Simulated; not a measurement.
# CoO2H, a composed functional: a self-consistent calculation at fixed positions

Program: an electronic-structure code (development build), plane waves with its own PAW datasets. The cell matches entry 9009884 of the Crystallography Open Database, at 0.990 times its volume per atom.

## Input

Lengths are in Å, energies in eV and positions fractional. Keys for the starting density, mixing and convergence are left out.

```yaml
crystal:
  lattice:
    - [2.841279, 0.0, 0.0]
    - [-1.420639, 2.460621, 0.0]
    - [-1.420639, 0.820204, 4.368384]
  atoms:
    - { symbol: Co, position: [0.0, 0.0, 0.0], spin: 3.0 }
    - { symbol: O, position: [0.4051, 0.5949, 0.2153] }
    - { symbol: O, position: [0.5949, 0.4051, 0.7847] }
    - { symbol: H, position: [0.5, 0.5, 0.5] }
kpoints:
  mp_grid: { grid: [5, 5, 3], shift: [0, 0, 0] }
magnetization:
  spin_polarized: true
scf:
  occupations: { method: fermi_dirac }
hamiltonian:
  pseudopotentials: { kind: paw }
  xc:
    exchange: pbe
    correlation: pbe
    exx: { coeff: 0.423, omega: 0.189 }
basis:
  ecutwfc: 420
```

## Result

The hybrid ran on the mesh above. Its free energy and density were then corrected to a 7×7×4 mesh, by adding the change that a PBE run showed between the two meshes.

- Free energy: -6273.6773 eV per cell, -1568.4193 eV per atom (its zero depends on the PAW datasets)
- Valence electrons: 30
- k-points at the start of the run: 24
- Spin: collinear, with every site's spin moment under 0.01 μB

Electrons near each atom are the smooth valence density's integral over a sphere (radii in Å: Co 1.39, O 0.95, H 0.66). The spheres may overlap, only waves up to 11 Å⁻¹ are summed, and the values aren't ionic charges.

| Atom | Electrons |
|---|---|
| Co 1 | 18.04 |
| O 2 | 5.89 |
| O 3 | 5.89 |
| H 4 | 0.74 |

Long-wave Fourier components of the smooth valence density, as its integral over the cell times exp(-iG·r), in electrons:

| h k l | d, Å | Re | Im |
|---|---|---|---|
| 0 0 1 | 4.368 | 15.9 | 0.00 |
| 1 0 0 | 2.418 | 4.30 | 0.00 |
| 1 -1 -1 | 2.418 | 4.30 | 0.00 |
| 0 1 0 | 2.418 | 4.30 | 0.00 |
| 1 0 -1 | 2.304 | 13.7 | 0.00 |
| 1 -1 0 | 2.304 | 13.7 | 0.00 |
| 0 1 1 | 2.304 | 13.7 | 0.00 |
| 0 0 2 | 2.184 | 4.34 | 0.00 |
| 1 0 1 | 1.968 | 5.37 | 0.00 |
| 1 -1 -2 | 1.968 | 5.37 | 0.00 |
| 0 1 -1 | 1.968 | 5.37 | 0.00 |
| 1 0 -2 | 1.794 | 13.4 | 0.00 |
| 1 -1 1 | 1.794 | 13.4 | 0.00 |
| 0 1 2 | 1.794 | 13.4 | 0.00 |

This state isn't known to be the ground state.
